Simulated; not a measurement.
# HgAg2Be4, PBE: a self-consistent calculation at fixed positions

Program: an electronic-structure code (development build), plane waves with its own PAW datasets. The cell is a known structure type with other elements put in, at an estimated volume. It was generated, and needn't be a real material.

## Input

Lengths are in Å, energies in eV and positions fractional. Keys for the starting density, mixing and convergence are left out.

```yaml
crystal:
  lattice:
    - [0.0, 4.690744, 0.0]
    - [4.690744, 0.0, 0.0]
    - [2.345372, 2.345372, -4.690373]
  atoms:
    - { symbol: Hg, position: [0.0, 0.0, 0.0] }
    - { symbol: Ag, position: [0.5, 0.5, 0.0] }
    - { symbol: Be, position: [0.37, 0.39, 0.74] }
    - { symbol: Be, position: [0.61, 0.11, 0.26] }
    - { symbol: Be, position: [0.89, 0.87, 0.74] }
    - { symbol: Be, position: [0.13, 0.63, 0.26] }
    - { symbol: Ag, position: [0.75, 0.25, 0.5] }
kpoints:
  mp_grid: { grid: [4, 4, 4], shift: [0.0, 0.0, 0.0] }
magnetization:
  spin_polarized: false
scf:
  occupations: { method: fermi_dirac }
  lower_state_search: "off"
hamiltonian:
  pseudopotentials: { kind: paw }
  xc: pbe
basis:
  ecutwfc: 420
```

## Result

- Free energy: -29355.2822 eV per cell, -4193.6117 eV per atom (its zero depends on the PAW datasets)
- Energy extrapolated to zero smearing: -29355.2220 eV per cell
- Valence electrons: 66
- k-points at the start of the run: 14
- Spin: not polarised

Electrons near each atom are the smooth valence density's integral over a sphere (radii in Å: Hg 1.40, Ag 1.40, Be 1.31). The spheres may overlap, only waves up to 11 Å⁻¹ are summed, and the values aren't ionic charges.

| Atom | Electrons |
|---|---|
| Hg 1 | 19.14 |
| Ag 2 | 18.53 |
| Be 3 | 2.67 |
| Be 4 | 2.67 |
| Be 5 | 2.67 |
| Be 6 | 2.67 |
| Ag 7 | 18.53 |

Long-wave Fourier components of the smooth valence density, as its integral over the cell times exp(-iG·r), in electrons:

| h k l | d, Å | Re | Im |
|---|---|---|---|
| 0 0 1 | 4.690 | 16.0 | 0.00 |
| 0 1 0 | 4.196 | 0.26 | -15.0 |
| 0 1 1 | 4.196 | 0.26 | 15.0 |
| 1 0 0 | 4.196 | 0.26 | 15.0 |
| 1 0 1 | 4.196 | 0.26 | -15.0 |
| 1 1 1 | 3.317 | 13.5 | 0.00 |
| 1 -1 0 | 3.317 | 13.5 | 0.00 |
| 1 1 0 | 2.708 | 34.4 | 1.54 |
| 1 1 2 | 2.708 | 34.4 | -1.54 |
| 1 -1 1 | 2.708 | 34.4 | 1.54 |
| 1 -1 -1 | 2.708 | 34.4 | -1.54 |
| 0 1 2 | 2.602 | -0.30 | -11.2 |
| 0 1 -1 | 2.602 | -0.30 | 11.2 |
| 1 0 2 | 2.602 | -0.30 | 11.2 |

This state isn't known to be the ground state.
